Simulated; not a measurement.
# Y, PBE: a self-consistent calculation at fixed positions

Program: an electronic-structure code (development build), plane waves with its own PAW datasets. The system is an isolated atom, molecule or cluster in a periodic box.

## Input

Lengths are in Å, energies in eV and positions fractional. Keys for the starting density, mixing and convergence are left out.

```yaml
crystal:
  lattice:
    - [10.423668, 0.0, 0.0]
    - [0.0, 11.274897, 0.0]
    - [0.0, 0.0, 8.895168]
  atoms:
    - { symbol: "Y", position: [0.001235, 0.353394, 0.182298] }
kpoints:
  mp_grid: { grid: [1, 1, 1], shift: [0.0, 0.0, 0.0] }
magnetization:
  spin_polarized: false
scf:
  occupations: { method: fermi_dirac }
  lower_state_search: "off"
hamiltonian:
  pseudopotentials: { kind: paw }
  xc: pbe
basis:
  ecutwfc: 420
```

## Result

- Free energy: -3844.4505 eV per cell, -3844.4505 eV per atom (its zero depends on the PAW datasets)
- Energy extrapolated to zero smearing: -3844.2885 eV per cell
- Valence electrons: 11
- k-points at the start of the run: 1
- Spin: not polarised

Electrons near each atom are the smooth valence density's integral over a sphere (radii in Å: Y 1.40). The spheres may overlap, only waves up to 11 Å⁻¹ are summed, and the values aren't ionic charges.

| Atom | Electrons |
|---|---|
| Y 1 | 8.68 |

Long-wave Fourier components of the smooth valence density, as its integral over the cell times exp(-iG·r), in electrons:

| h k l | d, Å | Re | Im |
|---|---|---|---|
| 0 1 0 | 11.275 | -6.15 | -8.09 |
| 1 0 0 | 10.424 | 10.0 | -0.08 |
| 0 0 1 | 8.895 | 4.00 | -8.83 |
| 1 1 0 | 7.654 | -5.71 | -7.40 |
| 1 -1 0 | 7.654 | -5.59 | 7.48 |
| 0 1 1 | 6.984 | -8.83 | 2.01 |
| 0 1 -1 | 6.984 | 4.31 | -7.97 |
| 1 0 1 | 6.766 | 3.63 | -8.19 |
| 1 0 -1 | 6.766 | 3.76 | 8.13 |
| 1 1 1 | 5.802 | -8.19 | 1.94 |
| 1 1 -1 | 5.802 | 3.95 | -7.44 |
| 1 -1 1 | 5.802 | 4.06 | 7.37 |
| 1 -1 -1 | 5.802 | -8.22 | -1.81 |
| 0 2 0 | 5.637 | -2.23 | 8.02 |

This state isn't known to be the ground state.
